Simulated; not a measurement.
# Be2Li2In2, a composed functional: a self-consistent calculation at fixed positions

Program: an electronic-structure code (development build), plane waves with its own PAW datasets. The cell is a known structure type with other elements put in, then strained and with its atoms displaced. It was generated, and needn't be a real material.

## Input

Lengths are in Å, energies in eV and positions fractional. Keys for the starting density, mixing and convergence are left out.

```yaml
crystal:
  lattice:
    - [4.105067, 0.070964, 0.009704]
    - [-1.991077, 3.62092, 0.088849]
    - [0.015742, 0.175527, 6.435155]
  atoms:
    - { symbol: Be, position: [0.342867, 0.664351, 0.029421] }
    - { symbol: Be, position: [0.682994, 0.355688, 0.501233] }
    - { symbol: Li, position: [0.032618, 0.023713, 0.176288] }
    - { symbol: Li, position: [0.017159, 0.03299, 0.650575] }
    - { symbol: In, position: [0.304037, 0.596123, 0.392687] }
    - { symbol: In, position: [0.686236, 0.314593, 0.890122] }
kpoints:
  mp_grid: { grid: [5, 5, 3], shift: [0.0, 0.5, 0.0] }
magnetization:
  spin_polarized: false
scf:
  occupations: { method: fermi_dirac, width: 0.1226 }
  lower_state_search: "off"
hamiltonian:
  pseudopotentials: { kind: paw }
  xc: { exchange: r2scan, correlation: pbesol }
basis:
  ecutwfc: 500
```

## Result

- Free energy: -11838.7363 eV per cell, -1973.1227 eV per atom (its zero depends on the PAW datasets)
- Energy extrapolated to zero smearing: -11838.6876 eV per cell
- Valence electrons: 36
- k-points at the start of the run: 38
- Spin: not polarised

Electrons near each atom are the smooth valence density's integral over a sphere (radii in Å: Be 1.31, Li 1.40, In 1.40). The spheres may overlap, only waves up to 11 Å⁻¹ are summed, and the values aren't ionic charges.

| Atom | Electrons |
|---|---|
| Be 1 | 1.83 |
| Be 2 | 1.92 |
| Li 3 | 2.83 |
| Li 4 | 2.84 |
| In 5 | 11.75 |
| In 6 | 11.57 |

Long-wave Fourier components of the smooth valence density, as its integral over the cell times exp(-iG·r), in electrons:

| h k l | d, Å | Re | Im |
|---|---|---|---|
| 0 0 1 | 6.428 | -0.52 | -0.36 |
| 0 1 0 | 3.651 | -7.73 | -3.80 |
| 1 0 0 | 3.630 | -3.12 | -0.79 |
| 1 -1 0 | 3.526 | -4.91 | 2.22 |
| 0 1 1 | 3.249 | 10.4 | -6.04 |
| 0 0 2 | 3.214 | 2.88 | 12.0 |
| 1 0 1 | 3.201 | -10.4 | 9.94 |
| 1 0 -1 | 3.122 | 8.82 | 10.6 |
| 1 -1 -1 | 3.122 | -11.0 | -7.00 |
| 0 1 -1 | 3.105 | -5.01 | -9.79 |
| 1 -1 1 | 3.063 | 5.24 | -11.5 |
| 0 1 2 | 2.478 | -1.68 | -10.3 |
| 1 0 2 | 2.442 | -2.96 | -6.99 |
| 1 -1 -2 | 2.403 | -1.50 | 8.79 |

This state isn't known to be the ground state.
